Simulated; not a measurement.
# Si2Mo2PrC, a composed functional: a self-consistent calculation at fixed positions

Program: an electronic-structure code (development build), plane waves with its own PAW datasets. The cell is strained, with displaced atoms. It was generated, and needn't be a real material.

## Input

Lengths are in Å, energies in eV and positions fractional. Keys for the starting density, mixing and convergence are left out.

```yaml
crystal:
  lattice:
    - [4.079955, 0.069383, -0.076168]
    - [0.069383, 4.39899, 0.094733]
    - [-0.097775, 0.121607, 5.236015]
  atoms:
    - { symbol: Si, position: [0.520876, 0.459273, 0.303772] }
    - { symbol: Si, position: [0.520059, 0.493146, 0.737919] }
    - { symbol: Mo, position: [0.024824, 0.443528, 0.035343] }
    - { symbol: Mo, position: [0.46241, 0.971652, 0.026548] }
    - { symbol: Pr, position: [0.003938, 0.984156, 0.549616] }
    - { symbol: C, position: [0.936965, 0.971874, 0.040229] }
kpoints:
  mp_grid: { grid: [5, 4, 4], shift: [0.5, 0.0, 0.0] }
magnetization:
  spin_polarized: false
scf:
  occupations: { method: cold, width: 0.0839 }
  lower_state_search: "off"
hamiltonian:
  pseudopotentials: { kind: paw }
  xc: { exchange: rpbe, correlation: lyp }
basis:
  ecutwfc: 420
```

## Result

- Free energy: -18391.8897 eV per cell, -3065.3150 eV per atom (its zero depends on the PAW datasets)
- Energy extrapolated to zero smearing: -18391.8831 eV per cell
- Valence electrons: 53
- k-points at the start of the run: 42
- Spin: not polarised

Electrons near each atom are the smooth valence density's integral over a sphere (radii in Å: Si 1.40, Mo 1.40, Pr 1.40, C 1.06). The spheres may overlap, only waves up to 11 Å⁻¹ are summed, and the values aren't ionic charges.

| Atom | Electrons |
|---|---|
| Si 1 | 3.82 |
| Si 2 | 3.73 |
| Mo 3 | 13.03 |
| Mo 4 | 13.13 |
| Pr 5 | 10.52 |
| C 6 | 4.04 |

Long-wave Fourier components of the smooth valence density, as its integral over the cell times exp(-iG·r), in electrons:

| h k l | d, Å | Re | Im |
|---|---|---|---|
| 0 0 1 | 5.229 | 15.3 | -2.14 |
| 0 1 0 | 4.394 | 7.55 | -1.09 |
| 1 0 0 | 4.076 | 6.83 | -2.41 |
| 0 1 1 | 3.442 | -3.48 | 0.16 |
| 0 1 -1 | 3.291 | -1.69 | -3.01 |
| 1 0 -1 | 3.276 | -2.74 | -3.00 |
| 1 0 1 | 3.157 | -3.21 | -1.39 |
| 1 1 0 | 3.040 | -4.88 | -2.95 |
| 1 -1 0 | 2.939 | -4.52 | 2.61 |
| 1 1 1 | 2.632 | -15.7 | 0.27 |
| 1 -1 -1 | 2.628 | -15.6 | 0.56 |
| 1 1 -1 | 2.625 | -14.8 | -6.60 |
| 0 0 2 | 2.615 | 16.3 | -8.24 |
| 1 -1 1 | 2.501 | -12.9 | 6.65 |

This state isn't known to be the ground state.
